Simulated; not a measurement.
# AgBr2, r2SCAN: a self-consistent calculation at fixed positions

Program: an electronic-structure code (development build), plane waves with its own PAW datasets. The system is an isolated atom, molecule or cluster in a periodic box.

## Input

Lengths are in Å, energies in eV and positions fractional. Keys for the starting density, mixing and convergence are left out.

```yaml
crystal:
  lattice:
    - [11.92751, 0.0, 0.0]
    - [0.0, 11.92751, 0.0]
    - [0.0, 0.0, 11.92751]
  atoms:
    - { symbol: Ag, position: [0.5, 0.5, 0.5], spin: 0.3333 }
    - { symbol: Br, position: [0.685776826, 0.5, 0.628879054], spin: 0.3333 }
    - { symbol: Br, position: [0.314223174, 0.5, 0.628879054], spin: 0.3333 }
kpoints:
  mp_grid: { grid: [1, 1, 1], shift: [0.0, 0.0, 0.0] }
magnetization:
  spin_polarized: true
scf:
  occupations: { method: fermi_dirac }
hamiltonian:
  pseudopotentials: { kind: paw }
  xc: r2scan
basis:
  ecutwfc: 500
```

## Result

- Free energy: -13188.2161 eV per cell, -4396.0720 eV per atom (its zero depends on the PAW datasets)
- Energy extrapolated to zero smearing: -13188.1524 eV per cell
- Valence electrons: 33
- k-points at the start of the run: 1
- Spin: collinear
- Total spin moment of the cell: about 1.0 μB

Electrons near each atom are the smooth valence density's integral over a sphere (radii in Å: Ag 1.40, Br 1.40). The spheres may overlap, only waves up to 11 Å⁻¹ are summed, and the values aren't ionic charges. The spin moments are the program's own, from other spheres that don't overlap.

| Atom | Electrons | Spin moment, μB |
|---|---|---|
| Ag 1 | 17.75 | 0.11 |
| Br 2 | 5.90 | 0.31 |
| Br 3 | 5.90 | 0.31 |

Long-wave Fourier components of the smooth valence density, as its integral over the cell times exp(-iG·r), in electrons:

| h k l | d, Å | Re | Im |
|---|---|---|---|
| 0 0 1 | 11.928 | -27.5 | 9.86 |
| 0 1 0 | 11.928 | -31.6 | 0.00 |
| 1 0 0 | 11.928 | -23.5 | 0.00 |
| 0 1 1 | 8.434 | 26.4 | -9.26 |
| 0 1 -1 | 8.434 | 26.4 | 9.26 |
| 1 0 1 | 8.434 | 21.1 | -3.75 |
| 1 0 -1 | 8.434 | 21.1 | 3.75 |
| 1 1 0 | 8.434 | 22.7 | 0.00 |
| 1 -1 0 | 8.434 | 22.7 | 0.00 |
| 1 1 1 | 6.886 | -20.4 | 3.52 |
| 1 1 -1 | 6.886 | -20.4 | -3.52 |
| 1 -1 1 | 6.886 | -20.4 | 3.52 |
| 1 -1 -1 | 6.886 | -20.4 | -3.52 |
| 0 0 2 | 5.964 | 16.3 | -11.4 |

This state isn't known to be the ground state.
